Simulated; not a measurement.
# Co2SmSi2, PBE: a self-consistent calculation at fixed positions

Program: an electronic-structure code (development build), plane waves with its own PAW datasets. The cell is a known structure type with other elements put in, at an estimated volume. It was generated, and needn't be a real material.

## Input

Lengths are in Å, energies in eV and positions fractional. Keys for the starting density, mixing and convergence are left out.

```yaml
crystal:
  lattice:
    - [0.0, 3.82442987, 0.0]
    - [3.82442987, 0.0, 0.0]
    - [1.91221494, 1.91221494, -5.16829341]
  atoms:
    - { symbol: Co, position: [0.75, 0.25, 0.5], spin: 3.0 }
    - { symbol: Co, position: [0.25, 0.75, 0.5], spin: 3.0 }
    - { symbol: Sm, position: [0.0, 0.0, 0.0], spin: 5.0 }
    - { symbol: Si, position: [0.375, 0.375, 0.25] }
    - { symbol: Si, position: [0.625, 0.625, 0.75] }
kpoints:
  mp_grid: { grid: [5, 5, 4], shift: [0.5, 0.5, 0.5] }
magnetization:
  spin_polarized: true
scf:
  occupations: { method: fermi_dirac }
  lower_state_search: "off"
hamiltonian:
  pseudopotentials: { kind: paw }
  xc: pbe
basis:
  ecutwfc: 420
```

## Result

- Free energy: -19771.8703 eV per cell, -3954.3741 eV per atom (its zero depends on the PAW datasets)
- Energy extrapolated to zero smearing: -19771.7346 eV per cell
- Valence electrons: 58
- k-points at the start of the run: 30
- Spin: collinear
- Total spin moment of the cell: about 5.7 μB

Electrons near each atom are the smooth valence density's integral over a sphere (radii in Å: Co 1.39, Sm 1.40, Si 1.40). The spheres may overlap, only waves up to 11 Å⁻¹ are summed, and the values aren't ionic charges. The spin moments are the program's own, from other spheres that don't overlap.

| Atom | Electrons | Spin moment, μB |
|---|---|---|
| Co 1 | 17.03 | 0.00 |
| Co 2 | 17.03 | 0.00 |
| Sm 3 | 13.90 | 5.43 |
| Si 4 | 3.79 | 0.00 |
| Si 5 | 3.79 | 0.00 |

Long-wave Fourier components of the smooth valence density, as its integral over the cell times exp(-iG·r), in electrons:

| h k l | d, Å | Re | Im |
|---|---|---|---|
| 0 0 1 | 5.168 | -17.9 | 0.00 |
| 0 1 0 | 3.587 | 7.86 | 0.00 |
| 1 0 0 | 3.587 | 7.86 | 0.00 |
| 0 1 1 | 3.587 | 7.86 | 0.00 |
| 1 0 1 | 3.587 | 7.86 | 0.00 |
| 1 -1 0 | 2.704 | -14.5 | 0.00 |
| 1 1 1 | 2.704 | -14.5 | 0.00 |
| 0 0 2 | 2.584 | 29.1 | 0.00 |
| 0 1 2 | 2.560 | 8.20 | 0.00 |
| 1 0 2 | 2.560 | 8.20 | 0.00 |
| 0 1 -1 | 2.560 | 8.20 | 0.00 |
| 1 0 -1 | 2.560 | 8.20 | 0.00 |
| 1 1 0 | 2.396 | 28.7 | 0.00 |
| 1 1 2 | 2.396 | 28.7 | 0.00 |

This state isn't known to be the ground state. An open f shell has many self-consistent states, and a run often ends in a higher one.
